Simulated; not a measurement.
# H2Br2, PBE: a self-consistent calculation at fixed positions

Program: an electronic-structure code (development build), plane waves with its own PAW datasets. The cell is strained, with displaced atoms. It was generated, and needn't be a real material.

## Input

Lengths are in Å, energies in eV and positions fractional. Keys for the starting density, mixing and convergence are left out.

```yaml
crystal:
  lattice:
    - [-2.885043, 5.851613, 2.95905]
    - [2.824756, 0.025928, 2.846907]
    - [2.885555, 2.943497, -0.03487]
  atoms:
    - { symbol: H, position: [0.980429, 0.981287, 0.984765] }
    - { symbol: H, position: [0.51021, 0.493484, 0.994635] }
    - { symbol: Br, position: [0.267104, 0.727304, 0.493911] }
    - { symbol: Br, position: [0.749523, 0.286058, 0.494728] }
kpoints:
  mp_grid: { grid: [3, 5, 5], shift: [0.5, 0.0, 0.0] }
magnetization:
  spin_polarized: false
scf:
  occupations: { method: fermi_dirac }
  lower_state_search: "off"
hamiltonian:
  pseudopotentials: { kind: paw }
  xc: pbe
basis:
  ecutwfc: 420
```

## Result

- Free energy: -5593.3210 eV per cell, -1398.3302 eV per atom (its zero depends on the PAW datasets)
- Energy extrapolated to zero smearing: -5593.2932 eV per cell
- Valence electrons: 16
- k-points at the start of the run: 38
- Spin: not polarised

Electrons near each atom are the smooth valence density's integral over a sphere (radii in Å: H 0.66, Br 1.40). The spheres may overlap, only waves up to 11 Å⁻¹ are summed, and the values aren't ionic charges.

| Atom | Electrons |
|---|---|
| H 1 | 0.34 |
| H 2 | 0.33 |
| Br 3 | 5.77 |
| Br 4 | 5.76 |

Long-wave Fourier components of the smooth valence density, as its integral over the cell times exp(-iG·r), in electrons:

| h k l | d, Å | Re | Im |
|---|---|---|---|
| 1 0 0 | 6.752 | -0.65 | 0.16 |
| 1 0 1 | 3.534 | 0.36 | 0.14 |
| 0 1 1 | 3.451 | 1.30 | 0.04 |
| 0 1 0 | 3.448 | -1.30 | 0.10 |
| 0 0 1 | 3.384 | -5.75 | -0.17 |
| 2 0 0 | 3.376 | -5.67 | 0.80 |
| 1 1 1 | 3.329 | -5.55 | 0.60 |
| 1 -1 0 | 3.289 | -5.30 | 0.01 |
| 2 0 1 | 2.928 | 6.08 | -0.23 |
| 1 1 0 | 2.891 | 5.95 | -0.37 |
| 1 -1 -1 | 2.869 | 5.79 | -0.34 |
| 1 0 -1 | 2.687 | 0.26 | 0.03 |
| 2 1 1 | 2.668 | -0.40 | 0.24 |
| 2 -1 0 | 2.630 | 1.23 | 0.05 |

This state isn't known to be the ground state.
